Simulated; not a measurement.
# Sr2Mg2Ge2, LDA with spin-orbit coupling: a self-consistent calculation at fixed positions

Program: an electronic-structure code (development build), plane waves with its own PAW datasets. The cell is a known structure type with other elements put in, at an estimated volume. It was generated, and needn't be a real material.

## Input

Lengths are in Å, energies in eV and positions fractional. Keys for the starting density, mixing and convergence are left out.

```yaml
crystal:
  lattice:
    - [4.413148, 0.0, 0.0]
    - [0.0, 4.413148, 0.0]
    - [0.0, 0.0, 7.543895]
  atoms:
    - { symbol: Sr, position: [0.0, 0.5, 0.168] }
    - { symbol: Sr, position: [0.5, 0.0, 0.832] }
    - { symbol: Mg, position: [0.0, 0.0, 0.0] }
    - { symbol: Mg, position: [0.5, 0.5, 0.0] }
    - { symbol: Ge, position: [0.0, 0.5, 0.708] }
    - { symbol: Ge, position: [0.5, 0.0, 0.292] }
kpoints:
  mp_grid: { grid: [4, 4, 3], shift: [0.5, 0.5, 0.0] }
magnetization:
  noncollinear: true
  spin_orbit: true
scf:
  occupations: { method: fermi_dirac }
hamiltonian:
  pseudopotentials: { kind: paw_fr }
  xc: lda
basis:
  ecutwfc: 420
```

## Result

- Free energy: -19119.1864 eV per cell, -3186.5311 eV per atom (its zero depends on the PAW datasets)
- Energy extrapolated to zero smearing: -19119.1563 eV per cell
- Valence electrons: 68
- k-points at the start of the run: 6
- Spin: spinor wavefunctions, with every site's spin moment under 0.01 μB

Electrons near each atom are the smooth valence density's integral over a sphere (radii in Å: Sr 1.40, Mg 1.40, Ge 1.40). The spheres may overlap, only waves up to 11 Å⁻¹ are summed, and the values aren't ionic charges.

| Atom | Electrons |
|---|---|
| Sr 1 | 8.41 |
| Sr 2 | 8.41 |
| Mg 3 | 9.53 |
| Mg 4 | 9.53 |
| Ge 5 | 12.73 |
| Ge 6 | 12.73 |

Long-wave Fourier components of the smooth valence density, as the integral over the cell of the density times exp(-iG·r), in electrons:

| h k l | d, Å | Re | Im |
|---|---|---|---|
| 0 0 1 | 7.544 | 20.3 | 0.00 |
| 0 1 1 | 3.809 | 0.00 | -10.9 |
| 0 1 -1 | 3.809 | 0.00 | 10.9 |
| 1 0 1 | 3.809 | 0.00 | 10.9 |
| 1 0 -1 | 3.809 | 0.00 | -10.9 |
| 0 0 2 | 3.772 | -9.13 | 0.00 |
| 1 1 0 | 3.121 | -14.8 | 0.00 |
| 1 -1 0 | 3.121 | -14.8 | 0.00 |
| 1 1 1 | 2.884 | 14.4 | 0.00 |
| 1 1 -1 | 2.884 | 14.4 | 0.00 |
| 1 -1 1 | 2.884 | 14.4 | 0.00 |
| 1 -1 -1 | 2.884 | 14.4 | 0.00 |
| 0 1 2 | 2.867 | 0.00 | 16.9 |
| 0 1 -2 | 2.867 | 0.00 | -16.9 |

This state isn't known to be the ground state.
